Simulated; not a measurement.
# Mn2F4, a composed functional: a self-consistent calculation at fixed positions

Program: an electronic-structure code (development build), plane waves with its own PAW datasets. The cell is strained, with displaced atoms. It was generated, and needn't be a real material.

## Input

Lengths are in Å, energies in eV and positions fractional. Keys for the starting density, mixing and convergence are left out.

```yaml
crystal:
  lattice:
    - [4.819882, -0.067573, 0.064836]
    - [-0.067573, 4.787916, 0.024234]
    - [0.044042, 0.016462, 3.26561]
  atoms:
    - { symbol: Mn, position: [0.00811, 0.000848, 0.015632], spin: 4.5 }
    - { symbol: Mn, position: [0.550149, 0.501971, 0.490313], spin: 4.5 }
    - { symbol: F, position: [0.269045, 0.266869, 0.016506] }
    - { symbol: F, position: [0.19988, 0.810187, 0.521069] }
    - { symbol: F, position: [0.699467, 0.6649, 0.022188] }
    - { symbol: F, position: [0.816141, 0.188889, 0.468611] }
kpoints:
  mp_grid: { grid: [2, 2, 3], shift: [0, 0, 0] }
magnetization:
  spin_polarized: true
scf:
  occupations: { method: fermi_dirac, width: 0.0118 }
hamiltonian:
  pseudopotentials: { kind: paw }
  xc: { exchange: pbe, correlation: pbe, exx: { coeff: 0.075 } }
total_charge: 2
basis:
  ecutwfc: 420
```

## Result

The hybrid ran on the mesh above. Its free energy and density were then corrected to a 4×4×6 mesh, by adding the change that a PBE run showed between the two meshes.

- Free energy: -11045.8416 eV per cell, -1840.9736 eV per atom (its zero depends on the PAW datasets)
- Valence electrons: 56
- k-points at the start of the run: 8
- Spin: collinear
- Total spin moment of the cell: about 8.0 μB

Electrons near each atom are the smooth valence density's integral over a sphere (radii in Å: Mn 1.40, F 0.96). The spheres may overlap, only waves up to 11 Å⁻¹ are summed, and the values aren't ionic charges. The spin moments are the program's own, from other spheres that don't overlap.

| Atom | Electrons | Spin moment, μB |
|---|---|---|
| Mn 1 | 14.27 | 3.12 |
| Mn 2 | 13.89 | 3.46 |
| F 3 | 6.65 | 0.01 |
| F 4 | 6.59 | -0.04 |
| F 5 | 6.69 | 0.02 |
| F 6 | 6.65 | 0.00 |

Long-wave Fourier components of the smooth valence density, as its integral over the cell times exp(-iG·r), in electrons:

| h k l | d, Å | Re | Im |
|---|---|---|---|
| 1 0 0 | 4.817 | 2.41 | 2.59 |
| 0 1 0 | 4.786 | 0.84 | -0.78 |
| 1 -1 0 | 3.444 | 23.9 | -4.60 |
| 1 1 0 | 3.348 | 22.7 | -7.68 |
| 0 0 1 | 3.265 | -0.02 | -3.45 |
| 1 0 1 | 2.737 | 14.6 | -3.73 |
| 0 1 1 | 2.711 | 10.5 | -0.97 |
| 0 1 -1 | 2.684 | 13.4 | -0.86 |
| 1 0 -1 | 2.669 | 10.7 | -3.14 |
| 2 0 0 | 2.409 | 0.53 | -7.15 |
| 0 2 0 | 2.393 | 3.96 | -3.55 |
| 1 -1 1 | 2.383 | 16.9 | -1.50 |
| 1 1 1 | 2.369 | -16.9 | -0.52 |
| 1 -1 -1 | 2.356 | 15.4 | 3.14 |

This state isn't known to be the ground state.
